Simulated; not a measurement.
# ThBa2Cu2S5, PBE +U: a self-consistent calculation at fixed positions

Program: an electronic-structure code (development build), plane waves with its own PAW datasets. The cell is strained, with displaced atoms. It was generated, and needn't be a real material.

## Input

Lengths are in Å, energies in eV and positions fractional. Keys for the starting density, mixing and convergence are left out.

```yaml
crystal:
  lattice:
    - [-0.02853, 4.157725, -0.018435]
    - [6.623158, -2.125865, 0.014]
    - [-2.647783, 2.135244, -8.414749]
  atoms:
    - { symbol: Th, position: [0.004941, 0.045208, 0.031024] }
    - { symbol: Ba, position: [0.243363, 0.658704, 0.299711] }
    - { symbol: Ba, position: [0.906689, 0.354896, 0.688342] }
    - { symbol: Cu, position: [0.58798, 0.822751, 0.686949] }
    - { symbol: Cu, position: [0.448445, 0.166138, 0.289053] }
    - { symbol: S, position: [0.124295, 0.972793, 0.689332] }
    - { symbol: S, position: [0.798513, 0.031643, 0.325528] }
    - { symbol: S, position: [0.418466, 0.711934, 0.941168] }
    - { symbol: S, position: [0.54206, 0.294883, 0.064865] }
    - { symbol: S, position: [0.502336, 0.54185, 0.502392] }
kpoints:
  mp_grid: { grid: [5, 3, 2], shift: [0.5, 0.0, 0.0] }
magnetization:
  spin_polarized: true
scf:
  occupations: { method: fermi_dirac }
hamiltonian:
  pseudopotentials: { kind: paw }
  xc: pbe
  hubbard:
    projectors: all-electron-ortho-atomic
    sites:
      - { species: Cu, l: d, u_eff: 1.77 }
      - { species: S, l: p, u_eff: 0.0 }
    v: [{ species: [Cu, S], l: [d, p], v: 0.94, r_cut: 2.489 }]
basis:
  ecutwfc: 420
```

## Result

- Free energy: -42906.1134 eV per cell, -4290.6113 eV per atom (its zero depends on the PAW datasets)
- Energy extrapolated to zero smearing: -42906.1124 eV per cell
- Valence electrons: 100
- k-points at the start of the run: 16
- Spin: collinear, with every site's spin moment under 0.01 μB

Electrons near each atom are the smooth valence density's integral over a sphere (radii in Å: Th 1.40, Ba 1.40, Cu 1.40, S 1.32). The spheres may overlap, only waves up to 11 Å⁻¹ are summed, and the values aren't ionic charges.

| Atom | Electrons |
|---|---|
| Th 1 | 8.75 |
| Ba 2 | 7.43 |
| Ba 3 | 7.38 |
| Cu 4 | 18.97 |
| Cu 5 | 18.78 |
| S 6 | 5.47 |
| S 7 | 5.61 |
| S 8 | 5.34 |
| S 9 | 5.64 |
| S 10 | 5.61 |

Long-wave Fourier components of the smooth valence density, as the integral over the cell of the density times exp(-iG·r), in electrons:

| h k l | d, Å | Re | Im |
|---|---|---|---|
| 0 0 1 | 8.403 | -7.29 | -2.87 |
| 0 1 0 | 6.305 | 19.1 | -0.19 |
| 0 1 -1 | 5.975 | 28.3 | -2.39 |
| 0 1 1 | 4.444 | -21.0 | -7.42 |
| 0 0 2 | 4.202 | -23.8 | -6.93 |
| 0 1 -2 | 4.111 | -19.0 | 3.52 |
| 1 -1 1 | 3.947 | -22.0 | 0.67 |
| 1 0 0 | 3.907 | -25.6 | 0.91 |
| 1 -1 0 | 3.770 | 0.16 | 7.20 |
| 1 0 1 | 3.762 | -4.44 | 3.04 |
| 1 -1 2 | 3.403 | 22.0 | -3.53 |
| 1 0 -1 | 3.358 | 20.8 | -8.65 |
| 0 2 -1 | 3.294 | 32.2 | -1.25 |
| 0 2 0 | 3.152 | -12.3 | -4.83 |

This state isn't known to be the ground state.
